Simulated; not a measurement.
# H6Ba3Ga6, PBEsol: a self-consistent calculation at fixed positions

Program: an electronic-structure code (development build), plane waves with its own PAW datasets. The cell is a slab in vacuum. It was generated, and needn't be a real material.

## Input

Lengths are in Å, energies in eV and positions fractional. Keys for the starting density, mixing and convergence are left out.

```yaml
crystal:
  lattice:
    - [4.381812, 0.0, 0.0]
    - [2.094511, -4.068155, 0.0]
    - [0.0, 0.0, 26.894188]
  atoms:
    - { symbol: H, position: [0.274876, 0.375038, 0.147975] }
    - { symbol: H, position: [0.287291, 0.449976, 0.335751] }
    - { symbol: H, position: [0.120406, 0.536403, 0.50797] }
    - { symbol: H, position: [0.556312, 0.7778, 0.103773] }
    - { symbol: H, position: [0.576603, 0.790954, 0.289292] }
    - { symbol: H, position: [0.501547, 0.879862, 0.469007] }
    - { symbol: Ba, position: [0.907609, 0.096679, 0.132657] }
    - { symbol: Ba, position: [0.842207, 0.137483, 0.307335] }
    - { symbol: Ba, position: [0.806243, 0.204929, 0.487706] }
    - { symbol: Ga, position: [0.275345, 0.379895, 0.0299] }
    - { symbol: Ga, position: [0.29368, 0.38484, 0.212558] }
    - { symbol: Ga, position: [0.202072, 0.480771, 0.390887] }
    - { symbol: Ga, position: [0.58542, 0.690737, 0.042544] }
    - { symbol: Ga, position: [0.582294, 0.789468, 0.224961] }
    - { symbol: Ga, position: [0.492395, 0.835554, 0.401889] }
kpoints:
  mp_grid: { grid: [5, 5, 1], shift: [0.5, 0.0, 0.0] }
magnetization:
  spin_polarized: false
scf:
  occupations: { method: fermi_dirac }
  lower_state_search: "off"
hamiltonian:
  pseudopotentials: { kind: paw }
  xc: pbesol
basis:
  ecutwfc: 420
```

## Result

- Free energy: -40144.8993 eV per cell, -2676.3266 eV per atom (its zero depends on the PAW datasets)
- Energy extrapolated to zero smearing: -40144.8499 eV per cell
- Valence electrons: 114
- k-points at the start of the run: 13
- Spin: not polarised

Electrons near each atom are the smooth valence density's integral over a sphere (radii in Å: H 0.66, Ba 1.40, Ga 1.40). The spheres may overlap, only waves up to 11 Å⁻¹ are summed, and the values aren't ionic charges.

| Atom | Electrons |
|---|---|
| H 1 | 0.65 |
| H 2 | 0.72 |
| H 3 | 0.60 |
| H 4 | 0.65 |
| H 5 | 0.65 |
| H 6 | 0.64 |
| Ba 7 | 7.41 |
| Ba 8 | 7.40 |
| Ba 9 | 7.35 |
| Ga 10 | 11.84 |
| Ga 11 | 12.13 |
| Ga 12 | 12.27 |
| Ga 13 | 12.10 |
| Ga 14 | 12.13 |
| Ga 15 | 12.06 |

Long-wave Fourier components of the smooth valence density, as its integral over the cell times exp(-iG·r), in electrons:

| h k l | d, Å | Re | Im |
|---|---|---|---|
| 0 0 1 | 26.894 | 1.66 | -67.5 |
| 0 0 2 | 13.447 | 7.99 | 1.71 |
| 0 0 3 | 8.965 | 5.40 | -22.0 |
| 0 0 4 | 6.723 | 11.7 | 5.36 |
| 0 0 5 | 5.379 | 30.2 | -24.5 |
| 0 0 6 | 4.482 | -6.74 | -39.3 |
| 0 1 0 | 4.068 | -13.8 | 3.09 |
| 0 1 1 | 4.022 | -4.77 | 5.04 |
| 0 1 -1 | 4.022 | -11.2 | -5.32 |
| 1 0 0 | 3.896 | -22.6 | -9.84 |
| 0 1 2 | 3.894 | -11.9 | 0.77 |
| 0 1 -2 | 3.894 | -2.86 | -0.79 |
| 1 0 1 | 3.856 | -12.3 | 12.2 |
| 1 0 -1 | 3.856 | -0.30 | -15.8 |

This state isn't known to be the ground state.
